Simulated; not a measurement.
# Sm2Ni4, PBEsol: a self-consistent calculation at fixed positions

Program: an electronic-structure code (development build), plane waves with its own PAW datasets. The cell is a known structure type with other elements put in, at an estimated volume. It was generated, and needn't be a real material.

## Input

Lengths are in Å, energies in eV and positions fractional. Keys for the starting density, mixing and convergence are left out.

```yaml
crystal:
  lattice:
    - [0.0, 3.580983, 3.580983]
    - [3.580983, 0.0, 3.580983]
    - [3.580983, 3.580983, 0.0]
  atoms:
    - { symbol: Sm, position: [0.0, 0.0, 0.0] }
    - { symbol: Sm, position: [0.25, 0.25, 0.25] }
    - { symbol: Ni, position: [0.625, 0.625, 0.625] }
    - { symbol: Ni, position: [0.125, 0.625, 0.625] }
    - { symbol: Ni, position: [0.625, 0.625, 0.125] }
    - { symbol: Ni, position: [0.625, 0.125, 0.625] }
kpoints:
  mp_grid: { grid: [4, 4, 4], shift: [0.0, 0.0, 0.0] }
magnetization:
  spin_polarized: false
scf:
  occupations: { method: fermi_dirac }
  lower_state_search: "off"
hamiltonian:
  pseudopotentials: { kind: paw }
  xc: pbesol
basis:
  ecutwfc: 420
```

## Result

- Free energy: -39503.5198 eV per cell, -6583.9200 eV per atom (its zero depends on the PAW datasets)
- Energy extrapolated to zero smearing: -39502.8002 eV per cell
- Valence electrons: 104
- k-points at the start of the run: 8
- Spin: not polarised

Electrons near each atom are the smooth valence density's integral over a sphere (radii in Å: Sm 1.40, Ni 1.38). The spheres may overlap, only waves up to 11 Å⁻¹ are summed, and the values aren't ionic charges.

| Atom | Electrons |
|---|---|
| Sm 1 | 13.90 |
| Sm 2 | 13.90 |
| Ni 3 | 17.79 |
| Ni 4 | 17.79 |
| Ni 5 | 17.79 |
| Ni 6 | 17.79 |

Long-wave Fourier components of the smooth valence density, as its integral over the cell times exp(-iG·r), in electrons:

| h k l | d, Å | Re | Im |
|---|---|---|---|
| 0 0 1 | 4.135 | -10.6 | 10.6 |
| 0 1 0 | 4.135 | -10.6 | 10.6 |
| 1 0 0 | 4.135 | -10.6 | 10.6 |
| 1 1 1 | 4.135 | -10.6 | -10.6 |
| 0 1 -1 | 2.532 | 14.3 | 0.00 |
| 1 0 -1 | 2.532 | 14.3 | 0.00 |
| 1 1 2 | 2.532 | 14.3 | 0.00 |
| 1 2 1 | 2.532 | 14.3 | 0.00 |
| 1 -1 0 | 2.532 | 14.3 | 0.00 |
| 2 1 1 | 2.532 | 14.3 | 0.00 |
| 0 1 2 | 2.159 | 21.4 | 21.4 |
| 0 2 1 | 2.159 | 21.4 | 21.4 |
| 1 0 2 | 2.159 | 21.4 | 21.4 |
| 1 1 -1 | 2.159 | 21.4 | -21.4 |

This state isn't known to be the ground state.
